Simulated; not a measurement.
# O8P2Cl2Sn4HoInAg2, PBE: a self-consistent calculation at fixed positions

Program: an electronic-structure code (development build), plane waves with its own PAW datasets. The cell is a stack of two films. It was generated, and needn't be a real material.

## Input

Lengths are in Å, energies in eV and positions fractional. Keys for the starting density, mixing and convergence are left out.

```yaml
crystal:
  lattice:
    - [4.766558, -0.002325, -0.012977]
    - [2.385348, -4.258625, -0.013699]
    - [-0.048545, 0.030304, 17.832354]
  atoms:
    - { symbol: O, position: [0.915366, 0.042619, 0.40836] }
    - { symbol: O, position: [0.500118, 0.847311, 0.653197] }
    - { symbol: O, position: [0.899556, 0.050998, 0.276782] }
    - { symbol: O, position: [0.493315, 0.8535, 0.033192] }
    - { symbol: O, position: [0.775921, 0.526626, 0.342729] }
    - { symbol: O, position: [0.845331, 0.379496, 0.719586] }
    - { symbol: P, position: [0.021158, 0.180872, 0.340418] }
    - { symbol: P, position: [0.753418, 0.715454, 0.718796] }
    - { symbol: Cl, position: [0.294766, 0.441769, 0.529272] }
    - { symbol: Cl, position: [0.287892, 0.447874, 0.153946] }
    - { symbol: O, position: [0.375543, 0.10162, 0.344381] }
    - { symbol: O, position: [0.016188, 0.798274, 0.717898] }
    - { symbol: Sn, position: [0.602496, 0.824335, 0.4454] }
    - { symbol: Sn, position: [0.985445, 0.07086, 0.616962] }
    - { symbol: Sn, position: [0.600137, 0.836377, 0.240942] }
    - { symbol: Sn, position: [0.983008, 0.0653, 0.068927] }
    - { symbol: Ho, position: [0.174649, 0.414534, 0.802162] }
    - { symbol: In, position: [0.847611, 0.086636, 0.911396] }
    - { symbol: Ag, position: [0.513124, 0.75298, 0.859021] }
    - { symbol: Ag, position: [0.169519, 0.427871, 0.970001] }
kpoints:
  mp_grid: { grid: [4, 4, 1], shift: [0.5, 0.5, 0.5] }
magnetization:
  spin_polarized: false
scf:
  occupations: { method: fermi_dirac }
  lower_state_search: "off"
hamiltonian:
  pseudopotentials: { kind: paw }
  xc: pbe
basis:
  ecutwfc: 420
```

## Result

- Free energy: -64403.4061 eV per cell, -3220.1703 eV per atom (its zero depends on the PAW datasets)
- Energy extrapolated to zero smearing: -64403.0322 eV per cell
- Valence electrons: 200
- k-points at the start of the run: 8
- Spin: not polarised

Electrons near each atom are the smooth valence density's integral over a sphere (radii in Å: O 0.95, P 1.39, Cl 1.28, Sn 1.40, Ho 1.40, In 1.40, Ag 1.40). The spheres may overlap, only waves up to 11 Å⁻¹ are summed, and the values aren't ionic charges.

| Atom | Electrons |
|---|---|
| O 1 | 5.82 |
| O 2 | 5.83 |
| O 3 | 5.88 |
| O 4 | 5.41 |
| O 5 | 5.96 |
| O 6 | 6.01 |
| P 7 | 9.72 |
| P 8 | 9.14 |
| Cl 9 | 6.18 |
| Cl 10 | 6.16 |
| O 11 | 5.93 |
| O 12 | 5.98 |
| Sn 13 | 12.05 |
| Sn 14 | 12.07 |
| Sn 15 | 12.07 |
| Sn 16 | 12.03 |
| Ho 17 | 19.27 |
| In 18 | 11.48 |
| Ag 19 | 18.10 |
| Ag 20 | 17.95 |

Long-wave Fourier components of the smooth valence density, as its integral over the cell times exp(-iG·r), in electrons:

| h k l | d, Å | Re | Im |
|---|---|---|---|
| 0 0 1 | 17.832 | 19.1 | 22.0 |
| 0 0 2 | 8.916 | -7.28 | 30.7 |
| 0 0 3 | 5.944 | 10.4 | 1.63 |
| 0 0 4 | 4.458 | -3.94 | -3.82 |
| 0 1 0 | 4.257 | 13.3 | 6.23 |
| 1 1 0 | 4.161 | -20.7 | -13.7 |
| 1 0 0 | 4.157 | 12.6 | -0.98 |
| 0 1 -1 | 4.144 | -13.4 | 14.9 |
| 0 1 1 | 4.138 | -15.5 | -27.9 |
| 1 1 -1 | 4.058 | -1.28 | 9.58 |
| 1 0 -1 | 4.052 | -8.80 | -29.8 |
| 1 1 1 | 4.046 | -5.69 | 6.40 |
| 1 0 1 | 4.046 | 20.6 | -6.16 |
| 0 1 -2 | 3.847 | 9.87 | 1.58 |

This state isn't known to be the ground state.
